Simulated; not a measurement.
# Co2, PBE: a self-consistent calculation at fixed positions

Program: an electronic-structure code (development build), plane waves with its own PAW datasets. The cell is a known structure type with other elements put in, at an estimated volume. It was generated, and needn't be a real material.

## Input

Lengths are in Å, energies in eV and positions fractional. Keys for the starting density, mixing and convergence are left out.

```yaml
crystal:
  lattice:
    - [2.264282, 0.0, 0.0]
    - [1.132137, 1.960928, 0.0]
    - [0.0, 0.0, 4.270057]
  atoms:
    - { symbol: Co, position: [0.66666, 0.66667, 0.25], spin: 2.11, spin_axis: [-0.08387, 0.55892, 0.82497] }
    - { symbol: Co, position: [0.33333, 0.33333, 0.75], spin: 2.11, spin_axis: [-0.53366, -0.84083, -0.09067] }
kpoints:
  mp_grid: { grid: [9, 9, 4], shift: [0.0, 0.0, 0.0] }
magnetization:
  noncollinear: true
  spin_orbit: false
scf:
  occupations: { method: fermi_dirac }
hamiltonian:
  pseudopotentials: { kind: paw }
  xc: pbe
basis:
  ecutwfc: 420
```

## Result

The moments were held by a constraint that the input above leaves out: spin_locking {"lock_directions": true}.

- Free energy: -10251.4326 eV per cell, -5125.7163 eV per atom (its zero depends on the PAW datasets)
- Energy extrapolated to zero smearing: -10251.3738 eV per cell
- Valence electrons: 34
- k-points at the start of the run: 36
- Spin: spinor wavefunctions
- Total spin moment of the cell: about (-0.5, -0.2, 0.6) μB

Electrons near each atom are the smooth valence density's integral over a sphere (radii in Å: Co 1.39). The spheres may overlap, only waves up to 11 Å⁻¹ are summed, and the values aren't ionic charges. The spin moments are the program's own, under a smooth weight round each atom that overlaps its neighbours', so an atom can show some of a neighbour's spin and they needn't add up to the total.

| Atom | Electrons | Spin moment (x, y, z), μB |
|---|---|---|
| Co 1 | 17.54 | -0.07, 0.47, 0.70 |
| Co 2 | 17.54 | -0.45, -0.71, -0.08 |

Long-wave Fourier components of the smooth valence density, as its integral over the cell times exp(-iG·r), in electrons:

| h k l | d, Å | Re | Im |
|---|---|---|---|
| 0 0 2 | 2.135 | -20.2 | 0.00 |
| 1 1 0 | 1.961 | -9.35 | 0.00 |
| 0 1 0 | 1.961 | -9.35 | 0.00 |
| 1 0 0 | 1.961 | -9.35 | 0.00 |
| 0 1 1 | 1.782 | 14.8 | 0.00 |
| 0 1 -1 | 1.782 | -14.8 | 0.00 |
| 1 0 1 | 1.782 | 14.8 | 0.00 |
| 1 0 -1 | 1.782 | -14.8 | 0.00 |
| 1 1 1 | 1.782 | -14.8 | 0.00 |
| 1 1 -1 | 1.782 | 14.8 | 0.00 |
| 0 1 2 | 1.444 | 6.72 | 0.00 |
| 0 1 -2 | 1.444 | 6.72 | 0.00 |
| 1 0 2 | 1.444 | 6.72 | 0.00 |
| 1 0 -2 | 1.444 | 6.72 | 0.00 |
